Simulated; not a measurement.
# Au4Mg2Ga2Al4I2La4, a composed functional: a self-consistent calculation at fixed positions

Program: an electronic-structure code (development build), plane waves with its own PAW datasets. The cell is a stack of two films. It was generated, and needn't be a real material.

## Input

Lengths are in Å, energies in eV and positions fractional. Keys for the starting density, mixing and convergence are left out.

```yaml
crystal:
  lattice:
    - [4.293003, 0.093621, 0.007293]
    - [2.227579, 3.755887, -0.034672]
    - [0.044823, -0.271923, 27.62596]
  atoms:
    - { symbol: Au, position: [0.344958, 0.125334, 0.082429] }
    - { symbol: Au, position: [0.662854, 0.480322, 0.239054] }
    - { symbol: Au, position: [0.397042, 0.093806, 0.180193] }
    - { symbol: Au, position: [0.716402, 0.477391, 0.017677] }
    - { symbol: Mg, position: [0.720078, 0.484869, 0.14438] }
    - { symbol: Mg, position: [0.395474, 0.171458, 0.293434] }
    - { symbol: Ga, position: [0.059807, 0.792385, 0.055556] }
    - { symbol: Ga, position: [0.038653, 0.804616, 0.217] }
    - { symbol: Al, position: [0.764221, 0.201812, 0.37964] }
    - { symbol: Al, position: [0.445214, 0.890786, 0.713406] }
    - { symbol: Al, position: [0.688247, 0.30501, 0.699742] }
    - { symbol: Al, position: [0.401699, 0.871931, 0.363675] }
    - { symbol: I, position: [0.447765, 0.880994, 0.536708] }
    - { symbol: I, position: [0.78423, 0.214757, 0.866532] }
    - { symbol: La, position: [0.103995, 0.557131, 0.453839] }
    - { symbol: La, position: [0.054201, 0.539726, 0.785978] }
    - { symbol: La, position: [0.048179, 0.613887, 0.628986] }
    - { symbol: La, position: [0.096948, 0.603026, 0.949614] }
kpoints:
  mp_grid: { grid: [5, 5, 1], shift: [0.0, 0.5, 0.0] }
magnetization:
  spin_polarized: false
scf:
  occupations: { method: fermi_dirac }
  lower_state_search: "off"
hamiltonian:
  pseudopotentials: { kind: paw }
  xc: { exchange: r2scan, correlation: pbesol }
basis:
  ecutwfc: 500
```

## Result

- Free energy: -106510.3754 eV per cell, -5917.2431 eV per atom (its zero depends on the PAW datasets)
- Energy extrapolated to zero smearing: -106510.2592 eV per cell
- Valence electrons: 212
- k-points at the start of the run: 13
- Spin: not polarised

Electrons near each atom are the smooth valence density's integral over a sphere (radii in Å: Au 1.40, Mg 1.40, Ga 1.40, Al 1.40, I 1.40, La 1.40). The spheres may overlap, only waves up to 11 Å⁻¹ are summed, and the values aren't ionic charges.

| Atom | Electrons |
|---|---|
| Au 1 | 18.02 |
| Au 2 | 18.13 |
| Au 3 | 18.14 |
| Au 4 | 18.03 |
| Mg 5 | 9.14 |
| Mg 6 | 9.02 |
| Ga 7 | 12.24 |
| Ga 8 | 12.34 |
| Al 9 | 2.27 |
| Al 10 | 2.37 |
| Al 11 | 2.36 |
| Al 12 | 2.30 |
| I 13 | 15.17 |
| I 14 | 15.21 |
| La 15 | 8.18 |
| La 16 | 8.23 |
| La 17 | 8.20 |
| La 18 | 8.27 |

Long-wave Fourier components of the smooth valence density, as its integral over the cell times exp(-iG·r), in electrons:

| h k l | d, Å | Re | Im |
|---|---|---|---|
| 0 0 1 | 27.622 | 46.8 | -45.3 |
| 0 0 2 | 13.811 | -0.14 | -36.8 |
| 0 0 3 | 9.207 | -23.3 | 11.9 |
| 0 0 4 | 6.905 | 21.9 | -8.75 |
| 0 0 5 | 5.524 | 13.3 | -31.7 |
| 0 0 6 | 4.604 | -3.19 | -34.0 |
| 0 0 7 | 3.946 | -12.0 | -7.72 |
| 1 1 0 | 3.785 | -11.6 | -9.75 |
| 1 1 -1 | 3.754 | 22.5 | -12.3 |
| 1 1 1 | 3.747 | 2.35 | 5.63 |
| 0 1 0 | 3.706 | -9.82 | -3.44 |
| 0 1 -1 | 3.683 | -3.39 | -11.1 |
| 0 1 1 | 3.663 | -14.4 | -23.1 |
| 1 1 -2 | 3.657 | 10.9 | -29.5 |

This state isn't known to be the ground state.
